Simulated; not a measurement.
# O4Zr2, PBE: a self-consistent calculation at fixed positions

Program: an electronic-structure code (development build), plane waves with its own PAW datasets. The cell is strained, with displaced atoms. It was generated, and needn't be a real material.

## Input

Lengths are in Å, energies in eV and positions fractional. Keys for the starting density, mixing and convergence are left out.

```yaml
crystal:
  lattice:
    - [3.69939643, 0.01342508, 0.05602999]
    - [0.01342508, 3.78737962, -0.01678469]
    - [0.08083722, -0.02421609, 5.35030456]
  atoms:
    - { symbol: O, position: [0.99198454, 0.49850301, 0.04623244] }
    - { symbol: O, position: [0.99720881, 0.49455792, 0.54965525] }
    - { symbol: O, position: [0.49754976, 0.99950434, 0.45210989] }
    - { symbol: O, position: [0.50480454, 0.99411027, 0.95844241] }
    - { symbol: Zr, position: [0.00246882, 0.99961528, 0.9959007] }
    - { symbol: Zr, position: [0.50336117, 0.50460637, 0.49511966] }
kpoints:
  mp_grid: { grid: [5, 5, 4], shift: [0.5, 0.5, 0.0] }
magnetization:
  spin_polarized: false
scf:
  occupations: { method: gaussian, width: 0.0342 }
  lower_state_search: "off"
hamiltonian:
  pseudopotentials: { kind: paw }
  xc: pbe
basis:
  ecutwfc: 420
```

## Result

- Free energy: -10641.6907 eV per cell, -1773.6151 eV per atom (its zero depends on the PAW datasets)
- Energy extrapolated to zero smearing: -10641.6907 eV per cell
- Valence electrons: 48
- k-points at the start of the run: 51
- Spin: not polarised

Electrons near each atom are the smooth valence density's integral over a sphere (radii in Å: O 0.95, Zr 1.40). The spheres may overlap, only waves up to 11 Å⁻¹ are summed, and the values aren't ionic charges.

| Atom | Electrons |
|---|---|
| O 1 | 5.86 |
| O 2 | 5.91 |
| O 3 | 5.87 |
| O 4 | 5.93 |
| Zr 5 | 11.22 |
| Zr 6 | 11.18 |

Long-wave Fourier components of the smooth valence density, as its integral over the cell times exp(-iG·r), in electrons:

| h k l | d, Å | Re | Im |
|---|---|---|---|
| 0 0 1 | 5.348 | 0.11 | -0.16 |
| 0 1 0 | 3.787 | 0.01 | 0.21 |
| 1 0 0 | 3.698 | -0.01 | 0.47 |
| 0 1 -1 | 3.104 | 12.2 | 0.02 |
| 1 0 1 | 3.086 | 12.1 | 0.74 |
| 0 1 1 | 3.078 | 12.1 | 0.17 |
| 1 0 -1 | 2.999 | 11.8 | -0.47 |
| 0 0 2 | 2.674 | 24.8 | 0.32 |
| 1 1 0 | 2.656 | -6.71 | -0.90 |
| 1 -1 0 | 2.636 | -6.69 | 0.08 |
| 1 1 1 | 2.393 | -0.09 | 0.20 |
| 1 -1 1 | 2.391 | -0.19 | 0.00 |
| 1 1 -1 | 2.364 | -0.04 | 0.14 |
| 1 -1 -1 | 2.339 | 0.08 | -0.06 |

This state isn't known to be the ground state.
